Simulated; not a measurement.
# BrAg, HSE06: a self-consistent calculation at fixed positions

Program: an electronic-structure code (development build), plane waves with its own PAW datasets. The cell is a known structure type with other elements put in, at an estimated volume. It was generated, and needn't be a real material.

## Input

Lengths are in Å, energies in eV and positions fractional. Keys for the starting density, mixing and convergence are left out.

```yaml
crystal:
  lattice:
    - [0.0, 2.950879, 2.950879]
    - [2.950879, 0.0, 2.950879]
    - [2.950879, 2.950879, 0.0]
  atoms:
    - { symbol: Br, position: [0.0, 0.0, 0.0] }
    - { symbol: Ag, position: [0.25, 0.25, 0.25] }
kpoints:
  mp_grid: { grid: [3, 3, 3], shift: [0, 0, 0] }
magnetization:
  spin_polarized: false
scf:
  occupations: { method: fermi_dirac }
hamiltonian:
  pseudopotentials: { kind: paw }
  xc: hse06
basis:
  ecutwfc: 420
```

## Result

The hybrid ran on the mesh above. Its free energy and density were then corrected to a 5×5×5 mesh, by adding the change that a PBE run showed between the two meshes.

- Free energy: -10379.5680 eV per cell, -5189.7840 eV per atom (its zero depends on the PAW datasets)
- Valence electrons: 26
- k-points at the start of the run: 4
- Spin: not polarised

Electrons near each atom are the smooth valence density's integral over a sphere (radii in Å: Br 1.40, Ag 1.40). The spheres may overlap, only waves up to 11 Å⁻¹ are summed, and the values aren't ionic charges.

| Atom | Electrons |
|---|---|
| Br 1 | 6.28 |
| Ag 2 | 18.16 |

Long-wave Fourier components of the smooth valence density, as its integral over the cell times exp(-iG·r), in electrons:

| h k l | d, Å | Re | Im |
|---|---|---|---|
| 0 0 1 | 3.407 | 3.51 | -13.8 |
| 0 1 0 | 3.407 | 3.51 | -13.8 |
| 1 0 0 | 3.407 | 3.51 | -13.8 |
| 1 1 1 | 3.407 | 3.51 | 13.8 |
| 0 1 1 | 2.951 | -9.79 | 0.00 |
| 1 0 1 | 2.951 | -9.79 | 0.00 |
| 1 1 0 | 2.951 | -9.79 | 0.00 |
| 0 1 -1 | 2.087 | 9.88 | 0.00 |
| 1 0 -1 | 2.087 | 9.88 | 0.00 |
| 1 1 2 | 2.087 | 9.88 | 0.00 |
| 1 -1 0 | 2.087 | 9.88 | 0.00 |
| 1 2 1 | 2.087 | 9.88 | 0.00 |
| 2 1 1 | 2.087 | 9.88 | 0.00 |
| 0 1 2 | 1.779 | 0.29 | 7.07 |

This state isn't known to be the ground state.
